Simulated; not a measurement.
# Al4Li9, r2SCAN: a self-consistent calculation at fixed positions

Program: an electronic-structure code (development build), plane waves with its own PAW datasets. The cell is a crystal's, with a point defect. It was generated, and needn't be a real material.

## Input

Lengths are in Å, energies in eV and positions fractional. Keys for the starting density, mixing and convergence are left out.

```yaml
crystal:
  lattice:
    - [-0.023779, 4.467028, -0.028145]
    - [9.459704, -2.283447, 0.080761]
    - [1.382994, 0.02521, -5.070607]
  atoms:
    - { symbol: Al, position: [0.830303, 0.700539, 0.241545] }
    - { symbol: Al, position: [0.142791, 0.280893, 0.810409] }
    - { symbol: Al, position: [0.417211, 0.760037, 0.950607] }
    - { symbol: Li, position: [0.571857, 0.217683, 0.062005] }
    - { symbol: Al, position: [0.036065, 0.006619, 0.994151] }
    - { symbol: Li, position: [0.917071, 0.836006, 0.67549] }
    - { symbol: Li, position: [0.194425, 0.175995, 0.397126] }
    - { symbol: Li, position: [0.267113, 0.47086, 0.166692] }
    - { symbol: Li, position: [0.768981, 0.542166, 0.819881] }
    - { symbol: Li, position: [0.312596, 0.614743, 0.493325] }
    - { symbol: Li, position: [0.72465, 0.373585, 0.487401] }
    - { symbol: Li, position: [0.523269, 0.89684, 0.311615] }
    - { symbol: Li, position: [0.579691, 0.112971, 0.662902] }
kpoints:
  mp_grid: { grid: [4, 2, 4], shift: [0.0, 0.0, 0.5] }
magnetization:
  spin_polarized: false
scf:
  occupations: { method: fermi_dirac }
  lower_state_search: "off"
hamiltonian:
  pseudopotentials: { kind: paw }
  xc: r2scan
basis:
  ecutwfc: 500
```

## Result

- Free energy: -4007.8504 eV per cell, -308.2962 eV per atom (its zero depends on the PAW datasets)
- Energy extrapolated to zero smearing: -4007.7727 eV per cell
- Valence electrons: 39
- k-points at the start of the run: 16
- Spin: not polarised

Electrons near each atom are the smooth valence density's integral over a sphere (radii in Å: Al 1.40, Li 1.40). The spheres may overlap, only waves up to 11 Å⁻¹ are summed, and the values aren't ionic charges.

| Atom | Electrons |
|---|---|
| Al 1 | 2.06 |
| Al 2 | 2.02 |
| Al 3 | 2.02 |
| Li 4 | 2.83 |
| Al 5 | 1.95 |
| Li 6 | 2.80 |
| Li 7 | 2.72 |
| Li 8 | 2.65 |
| Li 9 | 2.58 |
| Li 10 | 2.80 |
| Li 11 | 2.73 |
| Li 12 | 2.77 |
| Li 13 | 2.73 |

Long-wave Fourier components of the smooth valence density, as its integral over the cell times exp(-iG·r), in electrons:

| h k l | d, Å | Re | Im |
|---|---|---|---|
| 0 1 0 | 9.132 | -0.45 | -0.53 |
| 0 0 1 | 5.080 | -1.44 | -0.06 |
| 0 1 1 | 5.020 | 0.76 | 0.55 |
| 0 2 0 | 4.566 | -2.02 | -1.36 |
| 1 -1 0 | 4.352 | 0.49 | -0.77 |
| 1 0 0 | 4.325 | -3.06 | 0.68 |
| 0 1 -1 | 4.023 | 0.19 | -0.65 |
| 0 2 1 | 3.934 | 1.68 | -0.05 |
| 1 -2 0 | 3.625 | 3.13 | -1.67 |
| 1 1 0 | 3.578 | -1.26 | 1.95 |
| 1 0 1 | 3.419 | -4.22 | 2.68 |
| 1 -1 -1 | 3.388 | -2.99 | -0.75 |
| 1 -1 1 | 3.228 | 4.67 | -0.60 |
| 1 0 -1 | 3.181 | 4.22 | -2.06 |

This state isn't known to be the ground state.
